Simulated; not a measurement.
# Rh4B4Y3C3, PBEsol: a self-consistent calculation at fixed positions

Program: an electronic-structure code (development build), plane waves with its own PAW datasets. The cell is a known structure type with other elements put in, at an estimated volume. It was generated, and needn't be a real material.

## Input

Lengths are in Å, energies in eV and positions fractional. Keys for the starting density, mixing and convergence are left out.

```yaml
crystal:
  lattice:
    - [0.0, 3.59092222, 0.0]
    - [3.59092222, 0.0, 0.0]
    - [1.79546161, 1.79546161, -12.93671632]
  atoms:
    - { symbol: Rh, position: [0.10105, 0.60105, 0.7979] }
    - { symbol: Rh, position: [0.60105, 0.10105, 0.7979] }
    - { symbol: Rh, position: [0.89895, 0.39895, 0.2021] }
    - { symbol: Rh, position: [0.39895, 0.89895, 0.2021] }
    - { symbol: B, position: [0.1471, 0.1471, 0.7058] }
    - { symbol: B, position: [0.8529, 0.8529, 0.2942] }
    - { symbol: B, position: [0.5578, 0.5578, 0.8844] }
    - { symbol: B, position: [0.4422, 0.4422, 0.1156] }
    - { symbol: "Y", position: [0.0, 0.0, 0.0] }
    - { symbol: C, position: [0.2037, 0.2037, 0.5926] }
    - { symbol: C, position: [0.7963, 0.7963, 0.4074] }
    - { symbol: C, position: [0.5, 0.5, 0.0] }
    - { symbol: "Y", position: [0.29935, 0.29935, 0.4013] }
    - { symbol: "Y", position: [0.70065, 0.70065, 0.5987] }
kpoints:
  mp_grid: { grid: [5, 5, 2], shift: [0.5, 0.5, 0.5] }
magnetization:
  spin_polarized: false
scf:
  occupations: { method: fermi_dirac, width: 0.0495 }
  lower_state_search: "off"
hamiltonian:
  pseudopotentials: { kind: paw }
  xc: pbesol
basis:
  ecutwfc: 420
```

## Result

- Free energy: -38098.5880 eV per cell, -2721.3277 eV per atom (its zero depends on the PAW datasets)
- Energy extrapolated to zero smearing: -38098.5679 eV per cell
- Valence electrons: 125
- k-points at the start of the run: 15
- Spin: not polarised

Electrons near each atom are the smooth valence density's integral over a sphere (radii in Å: Rh 1.40, B 1.15, Y 1.40, C 1.06). The spheres may overlap, only waves up to 11 Å⁻¹ are summed, and the values aren't ionic charges.

| Atom | Electrons |
|---|---|
| Rh 1 | 16.98 |
| Rh 2 | 16.98 |
| Rh 3 | 16.98 |
| Rh 4 | 16.98 |
| B 5 | 3.63 |
| B 6 | 3.63 |
| B 7 | 3.65 |
| B 8 | 3.65 |
| Y 9 | 8.98 |
| C 10 | 3.96 |
| C 11 | 3.96 |
| C 12 | 4.24 |
| Y 13 | 9.02 |
| Y 14 | 9.02 |

Long-wave Fourier components of the smooth valence density, as its integral over the cell times exp(-iG·r), in electrons:

| h k l | d, Å | Re | Im |
|---|---|---|---|
| 0 0 1 | 12.937 | 13.1 | 0.00 |
| 0 0 2 | 6.468 | -32.5 | 0.00 |
| 0 0 3 | 4.312 | -25.8 | 0.00 |
| 0 1 0 | 3.557 | 0.10 | 0.00 |
| 0 1 1 | 3.557 | 0.10 | 0.00 |
| 1 0 0 | 3.557 | 0.10 | 0.00 |
| 1 0 1 | 3.557 | 0.10 | 0.00 |
| 0 1 2 | 3.315 | 4.06 | 0.00 |
| 0 1 -1 | 3.315 | 4.06 | 0.00 |
| 1 0 2 | 3.315 | 4.06 | 0.00 |
| 1 0 -1 | 3.315 | 4.06 | 0.00 |
| 0 0 4 | 3.234 | 10.3 | 0.00 |
| 0 1 3 | 2.950 | -2.41 | 0.00 |
| 0 1 -2 | 2.950 | -2.41 | 0.00 |

This state isn't known to be the ground state.
